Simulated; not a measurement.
# Ti6Ni6Mg, PBE: a self-consistent calculation at fixed positions

Program: an electronic-structure code (development build), plane waves with its own PAW datasets. The cell is a known structure type with other elements put in, then strained and with its atoms displaced. It was generated, and needn't be a real material.

## Input

Lengths are in Å, energies in eV and positions fractional. Keys for the starting density, mixing and convergence are left out.

```yaml
crystal:
  lattice:
    - [4.949416, 0.010657, 0.008092]
    - [-2.465478, 4.27511, 0.005484]
    - [0.012359, 0.016806, 7.558393]
  atoms:
    - { symbol: Ti, position: [0.332952, 0.667845, 0.000917] }
    - { symbol: Ti, position: [0.663914, 0.340528, 0.017005] }
    - { symbol: Ni, position: [0.99531, 0.494639, 0.243241] }
    - { symbol: Ni, position: [0.509115, 0.005554, 0.25303] }
    - { symbol: Ni, position: [0.490854, 0.50834, 0.252192] }
    - { symbol: Ni, position: [0.494673, 0.998495, 0.745524] }
    - { symbol: Ni, position: [0.988696, 0.492089, 0.759407] }
    - { symbol: Ni, position: [0.516163, 0.509111, 0.752882] }
    - { symbol: Ti, position: [0.992389, 0.984529, 0.340295] }
    - { symbol: Ti, position: [0.006776, 0.013229, 0.662217] }
    - { symbol: Mg, position: [0.996375, 0.986794, 0.01613] }
    - { symbol: Ti, position: [0.331642, 0.665584, 0.502593] }
    - { symbol: Ti, position: [0.663856, 0.343576, 0.501483] }
kpoints:
  mp_grid: { grid: [4, 4, 3], shift: [0.0, 0.5, 0.0] }
magnetization:
  spin_polarized: false
scf:
  occupations: { method: fermi_dirac }
  lower_state_search: "off"
hamiltonian:
  pseudopotentials: { kind: paw }
  xc: pbe
basis:
  ecutwfc: 420
```

## Result

- Free energy: -51960.2338 eV per cell, -3996.9411 eV per atom (its zero depends on the PAW datasets)
- Energy extrapolated to zero smearing: -51959.9827 eV per cell
- Valence electrons: 190
- k-points at the start of the run: 24
- Spin: not polarised

Electrons near each atom are the smooth valence density's integral over a sphere (radii in Å: Ti 1.40, Ni 1.38, Mg 1.40). The spheres may overlap, only waves up to 11 Å⁻¹ are summed, and the values aren't ionic charges.

| Atom | Electrons |
|---|---|
| Ti 1 | 11.53 |
| Ti 2 | 11.62 |
| Ni 3 | 18.36 |
| Ni 4 | 18.34 |
| Ni 5 | 18.39 |
| Ni 6 | 18.25 |
| Ni 7 | 18.25 |
| Ni 8 | 18.28 |
| Ti 9 | 11.31 |
| Ti 10 | 11.25 |
| Mg 11 | 9.32 |
| Ti 12 | 11.48 |
| Ti 13 | 11.49 |

Long-wave Fourier components of the smooth valence density, as its integral over the cell times exp(-iG·r), in electrons:

| h k l | d, Å | Re | Im |
|---|---|---|---|
| 0 0 1 | 7.558 | -1.46 | -1.82 |
| 1 0 0 | 4.293 | -23.0 | 2.64 |
| 0 1 0 | 4.280 | -23.8 | 1.36 |
| 1 -1 0 | 4.277 | -21.9 | -0.54 |
| 0 0 2 | 3.779 | -55.0 | -2.68 |
| 1 0 1 | 3.741 | 0.63 | -0.09 |
| 0 1 1 | 3.732 | -3.27 | 0.24 |
| 1 0 -1 | 3.725 | 0.95 | 0.61 |
| 1 -1 1 | 3.723 | -0.43 | -0.69 |
| 1 -1 -1 | 3.721 | -4.11 | -0.07 |
| 0 1 -1 | 3.717 | -3.44 | 0.81 |
| 1 0 2 | 2.844 | 13.6 | -2.85 |
| 0 1 2 | 2.839 | 10.4 | -0.73 |
| 1 -1 2 | 2.833 | 13.3 | -1.16 |

This state isn't known to be the ground state.
